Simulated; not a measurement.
# Al11As12, PBEsol: a self-consistent calculation at fixed positions

Program: an electronic-structure code (development build), plane waves with its own PAW datasets. The cell is a crystal's, with a point defect. It was generated, and needn't be a real material.

## Input

Lengths are in Å, energies in eV and positions fractional. Keys for the starting density, mixing and convergence are left out.

```yaml
crystal:
  lattice:
    - [0.0, 5.62297458, 5.62297458]
    - [5.62297458, 0.0, 5.62297458]
    - [8.43446188, 8.43446188, 0.0]
  atoms:
    - { symbol: Al, position: [0.0, 0.0, 0.333333333] }
    - { symbol: Al, position: [0.0, 0.0, 0.666666667] }
    - { symbol: Al, position: [0.0, 0.5, 0.0] }
    - { symbol: Al, position: [0.0, 0.5, 0.333333333] }
    - { symbol: Al, position: [0.0, 0.5, 0.666666667] }
    - { symbol: Al, position: [0.5, 0.0, 0.0] }
    - { symbol: Al, position: [0.5, 0.0, 0.333333333] }
    - { symbol: Al, position: [0.5, 0.0, 0.666666667] }
    - { symbol: Al, position: [0.5, 0.5, 0.0] }
    - { symbol: Al, position: [0.5, 0.5, 0.333333333] }
    - { symbol: Al, position: [0.5, 0.5, 0.666666667] }
    - { symbol: As, position: [0.125, 0.125, 0.083333333], spin: 0.25 }
    - { symbol: As, position: [0.125, 0.125, 0.416666667] }
    - { symbol: As, position: [0.125, 0.125, 0.75], spin: 0.25 }
    - { symbol: As, position: [0.125, 0.625, 0.083333333], spin: 0.25 }
    - { symbol: As, position: [0.125, 0.625, 0.416666667] }
    - { symbol: As, position: [0.125, 0.625, 0.75] }
    - { symbol: As, position: [0.625, 0.125, 0.083333333], spin: 0.25 }
    - { symbol: As, position: [0.625, 0.125, 0.416666667] }
    - { symbol: As, position: [0.625, 0.125, 0.75] }
    - { symbol: As, position: [0.625, 0.625, 0.083333333] }
    - { symbol: As, position: [0.625, 0.625, 0.416666667] }
    - { symbol: As, position: [0.625, 0.625, 0.75] }
kpoints:
  mp_grid: { grid: [3, 3, 2], shift: [0.5, 0.5, 0.5] }
magnetization:
  spin_polarized: true
scf:
  occupations: { method: fermi_dirac }
hamiltonian:
  pseudopotentials: { kind: paw }
  xc: pbesol
basis:
  ecutwfc: 420
total_charge: -2
```

## Result

- Free energy: -63519.7562 eV per cell, -2761.7285 eV per atom (its zero depends on the PAW datasets)
- Energy extrapolated to zero smearing: -63519.6744 eV per cell
- Valence electrons: 215
- k-points at the start of the run: 6
- Spin: collinear, with every site's spin moment under 0.01 μB

Electrons near each atom are the smooth valence density's integral over a sphere (radii in Å: Al 1.40, As 1.40). The spheres may overlap, only waves up to 11 Å⁻¹ are summed, and the values aren't ionic charges.

| Atom | Electrons |
|---|---|
| Al 1 | 2.31 |
| Al 2 | 2.31 |
| Al 3 | 2.30 |
| Al 4 | 2.29 |
| Al 5 | 2.30 |
| Al 6 | 2.30 |
| Al 7 | 2.29 |
| Al 8 | 2.30 |
| Al 9 | 2.29 |
| Al 10 | 2.29 |
| Al 11 | 2.29 |
| As 12 | 14.20 |
| As 13 | 14.38 |
| As 14 | 14.22 |
| As 15 | 14.19 |
| As 16 | 14.38 |
| As 17 | 14.38 |
| As 18 | 14.19 |
| As 19 | 14.38 |
| As 20 | 14.38 |
| As 21 | 14.38 |
| As 22 | 14.38 |
| As 23 | 14.38 |

Long-wave Fourier components of the smooth valence density, as its integral over the cell times exp(-iG·r), in electrons:

| h k l | d, Å | Re | Im |
|---|---|---|---|
| 0 0 1 | 9.739 | -2.36 | -0.03 |
| 1 1 1 | 6.887 | -1.99 | 0.07 |
| 0 1 1 | 6.493 | -1.98 | 0.01 |
| 1 0 1 | 6.493 | -1.98 | 0.01 |
| 0 1 0 | 6.493 | -1.81 | -0.21 |
| 1 0 0 | 6.493 | -1.81 | -0.21 |
| 1 1 2 | 5.623 | -1.71 | 0.16 |
| 1 1 0 | 5.623 | -1.82 | -0.05 |
| 0 0 2 | 4.870 | -1.43 | -0.29 |
| 0 1 2 | 4.724 | -1.54 | 0.01 |
| 1 0 2 | 4.724 | -1.54 | 0.01 |
| 0 1 -1 | 4.724 | -1.42 | -0.04 |
| 1 0 -1 | 4.724 | -1.42 | -0.04 |
| 1 1 3 | 3.976 | -0.99 | -0.01 |

This state isn't known to be the ground state.
